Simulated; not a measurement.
# Mn2Rb3LiO8, PBEsol +U: a self-consistent calculation at fixed positions

Program: an electronic-structure code (development build), plane waves with its own PAW datasets. The cell is a known structure type with other elements put in, at an estimated volume. It was generated, and needn't be a real material.

## Input

Lengths are in Å, energies in eV and positions fractional. Keys for the starting density, mixing and convergence are left out.

```yaml
crystal:
  lattice:
    - [2.96278133, 5.1316872, 0.0]
    - [-2.96278133, 5.1316872, 0.0]
    - [0.0, 0.0, 7.60904176]
  atoms:
    - { symbol: Mn, position: [0.3333, 0.3334, 0.27344], spin: 4.5 }
    - { symbol: Mn, position: [0.6667, 0.6666, 0.72656], spin: 4.5 }
    - { symbol: Rb, position: [0.3333, 0.3334, 0.8326], spin: 0.0 }
    - { symbol: Rb, position: [0.6667, 0.6666, 0.1674], spin: 0.0 }
    - { symbol: Rb, position: [0.0, 0.0, 0.5], spin: 0.0 }
    - { symbol: Li, position: [0.0, 0.0, 0.0], spin: 0.0 }
    - { symbol: O, position: [0.3333, 0.3334, 0.4877], spin: 0.0 }
    - { symbol: O, position: [0.6667, 0.6666, 0.5123], spin: 0.0 }
    - { symbol: O, position: [0.18136, 0.18134, 0.1972], spin: 0.0 }
    - { symbol: O, position: [0.6373, 0.18136, 0.1972], spin: 0.0 }
    - { symbol: O, position: [0.18134, 0.6373, 0.1972], spin: 0.0 }
    - { symbol: O, position: [0.3627, 0.81866, 0.8028], spin: 0.0 }
    - { symbol: O, position: [0.81866, 0.81864, 0.8028], spin: 0.0 }
    - { symbol: O, position: [0.81864, 0.3627, 0.8028], spin: 0.0 }
kpoints:
  mp_grid: { grid: [4, 4, 3], shift: [0.0, 0.0, 0.0] }
magnetization:
  spin_polarized: true
scf:
  occupations: { method: fermi_dirac, width: 0.1403 }
  lower_state_search: "off"
hamiltonian:
  pseudopotentials: { kind: paw }
  xc: pbesol
  hubbard:
    projectors: all-electron-ortho-atomic
    sites: [{ species: Mn, l: d, u_eff: 4.24 }]
basis:
  ecutwfc: 420
```

## Result

- Free energy: -22072.4250 eV per cell, -1576.6018 eV per atom (its zero depends on the PAW datasets)
- Energy extrapolated to zero smearing: -22072.2490 eV per cell
- Valence electrons: 108
- k-points at the start of the run: 17
- Spin: collinear
- Total spin moment of the cell: about 2.0 μB

Electrons near each atom are the smooth valence density's integral over a sphere (radii in Å: Mn 1.40, Rb 1.40, Li 1.40, O 0.95). The spheres may overlap, only waves up to 11 Å⁻¹ are summed, and the values aren't ionic charges. The spin moments are the program's own, from other spheres that don't overlap.

| Atom | Electrons | Spin moment, μB |
|---|---|---|
| Mn 1 | 17.81 | 1.03 |
| Mn 2 | 17.81 | 1.03 |
| Rb 3 | 7.49 | 0.00 |
| Rb 4 | 7.49 | 0.00 |
| Rb 5 | 7.46 | 0.00 |
| Li 6 | 2.43 | 0.00 |
| O 7 | 5.64 | -0.07 |
| O 8 | 5.64 | -0.07 |
| O 9 | 5.64 | -0.05 |
| O 10 | 5.64 | -0.05 |
| O 11 | 5.64 | -0.05 |
| O 12 | 5.64 | -0.05 |
| O 13 | 5.64 | -0.05 |
| O 14 | 5.64 | -0.05 |

Long-wave Fourier components of the smooth valence density, as its integral over the cell times exp(-iG·r), in electrons:

| h k l | d, Å | Re | Im |
|---|---|---|---|
| 0 0 1 | 7.609 | -1.75 | 0.00 |
| 0 1 0 | 5.132 | -13.9 | 0.00 |
| 1 0 0 | 5.132 | -13.9 | 0.00 |
| 1 1 0 | 5.132 | -13.9 | 0.00 |
| 0 1 1 | 4.255 | -22.0 | 0.00 |
| 0 1 -1 | 4.255 | 23.8 | 0.00 |
| 1 0 1 | 4.255 | -22.0 | 0.00 |
| 1 0 -1 | 4.255 | 23.8 | 0.00 |
| 1 1 1 | 4.255 | 23.8 | 0.00 |
| 1 1 -1 | 4.255 | -22.0 | 0.00 |
| 0 0 2 | 3.804 | -33.9 | 0.00 |
| 0 1 2 | 3.056 | 19.1 | 0.00 |
| 0 1 -2 | 3.056 | 5.40 | 0.00 |
| 1 0 2 | 3.056 | 19.1 | 0.00 |

This state isn't known to be the ground state.
